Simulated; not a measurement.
# Ag3Bi3Se6, r2SCAN: a self-consistent calculation at fixed positions

Program: an electronic-structure code (development build), plane waves with its own PAW datasets. The cell is a known structure type with other elements put in, at an estimated volume, with no exact symmetry. It was generated, and needn't be a real material.

## Input

Lengths are in Å, energies in eV and positions fractional. Keys for the starting density, mixing and convergence are left out.

```yaml
crystal:
  lattice:
    - [1.95498693, 3.52223865, 0.04267133]
    - [-2.14571032, 3.63235365, -0.06263653]
    - [0.49316084, -0.05397949, 20.43353319]
  atoms:
    - { symbol: Ag, position: [0.96016, 0.987629, 0.99922] }
    - { symbol: Ag, position: [0.345057, 0.299063, 0.667433] }
    - { symbol: Ag, position: [0.750419, 0.634566, 0.332163] }
    - { symbol: Bi, position: [0.03181, 0.008577, 0.501159] }
    - { symbol: Bi, position: [0.335121, 0.357763, 0.169178] }
    - { symbol: Bi, position: [0.656282, 0.664772, 0.83861] }
    - { symbol: Se, position: [0.980179, 0.004158, 0.257659] }
    - { symbol: Se, position: [0.976404, 0.016078, 0.749598] }
    - { symbol: Se, position: [0.350197, 0.30428, 0.920235] }
    - { symbol: Se, position: [0.677343, 0.637682, 0.071138] }
    - { symbol: Se, position: [0.312254, 0.342771, 0.402322] }
    - { symbol: Se, position: [0.617882, 0.686646, 0.595758] }
kpoints:
  mp_grid: { grid: [5, 5, 1], shift: [0.5, 0.5, 0.5] }
magnetization:
  spin_polarized: false
scf:
  occupations: { method: fermi_dirac, width: 0.0657 }
  lower_state_search: "off"
hamiltonian:
  pseudopotentials: { kind: paw }
  xc: r2scan
basis:
  ecutwfc: 500
```

## Result

- Free energy: -92916.7005 eV per cell, -7743.0584 eV per atom (its zero depends on the PAW datasets)
- Energy extrapolated to zero smearing: -92916.6997 eV per cell
- Valence electrons: 198
- k-points at the start of the run: 13
- Spin: not polarised

Electrons near each atom are the smooth valence density's integral over a sphere (radii in Å: Ag 1.40, Bi 1.40, Se 1.40). The spheres may overlap, only waves up to 11 Å⁻¹ are summed, and the values aren't ionic charges.

| Atom | Electrons |
|---|---|
| Ag 1 | 17.95 |
| Ag 2 | 17.93 |
| Ag 3 | 18.05 |
| Bi 4 | 12.58 |
| Bi 5 | 12.59 |
| Bi 6 | 12.63 |
| Se 7 | 15.02 |
| Se 8 | 14.98 |
| Se 9 | 15.04 |
| Se 10 | 14.96 |
| Se 11 | 15.01 |
| Se 12 | 14.98 |

Long-wave Fourier components of the smooth valence density, as the integral over the cell of the density times exp(-iG·r), in electrons:

| h k l | d, Å | Re | Im |
|---|---|---|---|
| 0 0 1 | 20.414 | 1.79 | 0.44 |
| 0 0 2 | 10.207 | -2.02 | 3.09 |
| 0 0 3 | 6.805 | 27.6 | 2.80 |
| 0 0 4 | 5.104 | -2.30 | -2.89 |
| 0 0 5 | 4.083 | 2.48 | -1.88 |
| 0 1 0 | 3.636 | 0.07 | -4.29 |
| 0 1 -1 | 3.608 | -1.72 | -7.11 |
| 1 1 0 | 3.573 | -2.63 | 3.62 |
| 0 1 1 | 3.552 | 10.5 | 9.25 |
| 1 1 -1 | 3.522 | 8.30 | 3.85 |
| 1 1 1 | 3.518 | 8.23 | 7.28 |
| 0 1 -2 | 3.476 | -2.72 | 5.75 |
| 1 0 0 | 3.473 | 2.96 | 5.14 |
| 1 0 1 | 3.446 | 10.1 | -2.71 |

This state isn't known to be the ground state.
